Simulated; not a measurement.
# Hg5V4, PBE: a self-consistent calculation at fixed positions

Program: an electronic-structure code (development build), plane waves with its own PAW datasets. The cell is a known structure type with other elements put in, at an estimated volume. It was generated, and needn't be a real material.

## Input

Lengths are in Å, energies in eV and positions fractional. Keys for the starting density, mixing and convergence are left out.

```yaml
crystal:
  lattice:
    - [0.0, 0.0, 3.616891]
    - [4.997906, -4.997906, 1.808446]
    - [4.997906, 4.997906, -1.808446]
  atoms:
    - { symbol: Hg, position: [0.328, 0.0, 0.656] }
    - { symbol: Hg, position: [0.328, 0.344, 0.0] }
    - { symbol: Hg, position: [0.672, 0.0, 0.344] }
    - { symbol: Hg, position: [0.672, 0.656, 0.0] }
    - { symbol: V, position: [0.0, 0.348, 0.348] }
    - { symbol: V, position: [0.348, 0.652, 0.348] }
    - { symbol: V, position: [0.0, 0.652, 0.652] }
    - { symbol: V, position: [0.652, 0.348, 0.652] }
    - { symbol: Hg, position: [0.0, 0.0, 0.0] }
kpoints:
  mp_grid: { grid: [5, 3, 3], shift: [0.5, 0.5, 0.5] }
magnetization:
  spin_polarized: false
scf:
  occupations: { method: gaussian, width: 0.1897 }
  lower_state_search: "off"
hamiltonian:
  pseudopotentials: { kind: paw }
  xc: pbe
basis:
  ecutwfc: 420
```

## Result

- Free energy: -80713.1198 eV per cell, -8968.1244 eV per atom (its zero depends on the PAW datasets)
- Energy extrapolated to zero smearing: -80713.0361 eV per cell
- Valence electrons: 152
- k-points at the start of the run: 16
- Spin: not polarised

Electrons near each atom are the smooth valence density's integral over a sphere (radii in Å: Hg 1.40, V 1.40). The spheres may overlap, only waves up to 11 Å⁻¹ are summed, and the values aren't ionic charges.

| Atom | Electrons |
|---|---|
| Hg 1 | 18.63 |
| Hg 2 | 18.63 |
| Hg 3 | 18.63 |
| Hg 4 | 18.63 |
| V 5 | 11.82 |
| V 6 | 11.82 |
| V 7 | 11.82 |
| V 8 | 11.82 |
| Hg 9 | 18.58 |

Long-wave Fourier components of the smooth valence density, as its integral over the cell times exp(-iG·r), in electrons:

| h k l | d, Å | Re | Im |
|---|---|---|---|
| 0 0 1 | 7.068 | 6.93 | 0.00 |
| 0 1 0 | 7.068 | 6.93 | 0.00 |
| 0 1 -1 | 4.998 | -5.86 | 0.00 |
| 0 1 1 | 4.998 | -5.86 | 0.00 |
| 0 0 2 | 3.534 | 19.5 | 0.00 |
| 0 2 0 | 3.534 | 19.5 | 0.00 |
| 1 0 0 | 3.401 | -4.61 | 0.00 |
| 1 0 -1 | 3.401 | -4.61 | 0.00 |
| 1 1 -1 | 3.401 | -4.61 | 0.00 |
| 1 1 0 | 3.401 | -4.61 | 0.00 |
| 0 1 -2 | 3.161 | -4.87 | 0.00 |
| 0 1 2 | 3.161 | -4.87 | 0.00 |
| 0 2 -1 | 3.161 | -4.87 | 0.00 |
| 0 2 1 | 3.161 | -4.87 | 0.00 |

This state isn't known to be the ground state.
